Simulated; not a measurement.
# Cu2O4Ag2, r2SCAN: a self-consistent calculation at fixed positions

Program: an electronic-structure code (development build), plane waves with its own PAW datasets. The cell is strained, with displaced atoms. It was generated, and needn't be a real material.

## Input

Lengths are in Å, energies in eV and positions fractional. Keys for the starting density, mixing and convergence are left out.

```yaml
crystal:
  lattice:
    - [1.534809, 2.594999, 0.083117]
    - [-1.486475, 2.567093, 0.132898]
    - [-0.203042, 0.508674, 12.480761]
  atoms:
    - { symbol: Cu, position: [0.86543, 0.05794, 0.994865] }
    - { symbol: Cu, position: [0.037248, 0.046338, 0.505214] }
    - { symbol: O, position: [0.263541, 0.29407, 0.100014] }
    - { symbol: O, position: [0.567191, 0.749835, 0.584132] }
    - { symbol: O, position: [0.312763, 0.310335, 0.410125] }
    - { symbol: O, position: [0.647215, 0.758572, 0.906427] }
    - { symbol: Ag, position: [0.416902, 0.38134, 0.243622] }
    - { symbol: Ag, position: [0.713365, 0.697344, 0.752885] }
kpoints:
  mp_grid: { grid: [7, 7, 2], shift: [0.0, 0.5, 0.0] }
magnetization:
  spin_polarized: true
scf:
  occupations: { method: fermi_dirac }
hamiltonian:
  pseudopotentials: { kind: paw }
  xc: r2scan
basis:
  ecutwfc: 500
```

## Result

- Free energy: -30735.8943 eV per cell, -3841.9868 eV per atom (its zero depends on the PAW datasets)
- Energy extrapolated to zero smearing: -30735.8489 eV per cell
- Valence electrons: 100
- k-points at the start of the run: 50
- Spin: collinear
- Total spin moment of the cell: about 3.6 μB

Electrons near each atom are the smooth valence density's integral over a sphere (radii in Å: Cu 1.40, O 0.95, Ag 1.40). The spheres may overlap, only waves up to 11 Å⁻¹ are summed, and the values aren't ionic charges. The spin moments are the program's own, from other spheres that don't overlap.

| Atom | Electrons | Spin moment, μB |
|---|---|---|
| Cu 1 | 18.82 | 0.81 |
| Cu 2 | 19.56 | 0.81 |
| O 3 | 5.60 | 0.46 |
| O 4 | 5.71 | 0.34 |
| O 5 | 5.63 | 0.44 |
| O 6 | 5.71 | 0.36 |
| Ag 7 | 18.21 | 0.09 |
| Ag 8 | 18.22 | 0.06 |

Long-wave Fourier components of the smooth valence density, as the integral over the cell of the density times exp(-iG·r), in electrons:

| h k l | d, Å | Re | Im |
|---|---|---|---|
| 0 0 1 | 12.443 | 0.68 | 0.84 |
| 0 0 2 | 6.222 | 10.1 | -0.73 |
| 0 0 3 | 4.148 | -4.48 | 3.24 |
| 0 0 4 | 3.111 | 42.5 | 1.29 |
| 1 0 0 | 2.628 | 1.66 | 9.48 |
| 0 1 0 | 2.582 | 11.2 | -5.14 |
| 1 0 1 | 2.578 | -25.8 | 19.8 |
| 1 1 0 | 2.574 | 5.82 | 2.54 |
| 1 0 -1 | 2.565 | 20.9 | 8.53 |
| 0 1 1 | 2.564 | -26.2 | 5.74 |
| 1 1 1 | 2.563 | 20.2 | 2.39 |
| 0 1 -1 | 2.493 | 25.2 | -7.82 |
| 0 0 5 | 2.489 | 2.60 | 5.86 |
| 1 1 -1 | 2.480 | -22.7 | 23.5 |

This state isn't known to be the ground state.
